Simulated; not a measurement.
# Pb3, PBEsol: a self-consistent calculation at fixed positions

Program: an electronic-structure code (development build), plane waves with its own PAW datasets. The cell is a crystal's, with a point defect. It was generated, and needn't be a real material.

## Input

Lengths are in Å, energies in eV and positions fractional. Keys for the starting density, mixing and convergence are left out.

```yaml
crystal:
  lattice:
    - [4.855891, -0.004374, -0.006351]
    - [-0.004374, 4.923167, 0.011687]
    - [-0.006351, 0.011687, 4.940153]
  atoms:
    - { symbol: Pb, position: [0.968637, 0.516875, 0.507739] }
    - { symbol: Pb, position: [0.532412, 0.003176, 0.535631] }
    - { symbol: Pb, position: [0.52098, 0.513354, 0.993505] }
kpoints:
  mp_grid: { grid: [4, 4, 4], shift: [0.5, 0.0, 0.5] }
magnetization:
  spin_polarized: false
scf:
  occupations: { method: gaussian, width: 0.0365 }
  lower_state_search: "off"
hamiltonian:
  pseudopotentials: { kind: paw }
  xc: pbesol
basis:
  ecutwfc: 420
```

## Result

- Free energy: -35263.9424 eV per cell, -11754.6475 eV per atom (its zero depends on the PAW datasets)
- Energy extrapolated to zero smearing: -35263.9400 eV per cell
- Valence electrons: 42
- k-points at the start of the run: 32
- Spin: not polarised

Electrons near each atom are the smooth valence density's integral over a sphere (radii in Å: Pb 1.40). The spheres may overlap, only waves up to 11 Å⁻¹ are summed, and the values aren't ionic charges.

| Atom | Electrons |
|---|---|
| Pb 1 | 11.94 |
| Pb 2 | 11.94 |
| Pb 3 | 11.93 |

Long-wave Fourier components of the smooth valence density, as its integral over the cell times exp(-iG·r), in electrons:

| h k l | d, Å | Re | Im |
|---|---|---|---|
| 0 0 1 | 4.940 | -10.5 | 3.35 |
| 0 1 0 | 4.923 | -10.6 | 1.81 |
| 1 0 0 | 4.856 | -10.5 | 5.64 |
| 0 1 1 | 3.495 | -8.39 | 1.11 |
| 0 1 -1 | 3.479 | -8.27 | -1.15 |
| 1 0 -1 | 3.467 | -8.12 | -0.44 |
| 1 -1 0 | 3.460 | -7.95 | -1.40 |
| 1 0 1 | 3.458 | -9.14 | -4.03 |
| 1 1 0 | 3.454 | -8.41 | -0.72 |
| 1 -1 -1 | 2.841 | 20.6 | 2.07 |
| 1 1 1 | 2.833 | 20.2 | -3.95 |
| 1 1 -1 | 2.829 | 20.6 | -0.80 |
| 1 -1 1 | 2.827 | 20.2 | -1.05 |
| 0 0 2 | 2.470 | 17.1 | -2.66 |

This state isn't known to be the ground state.
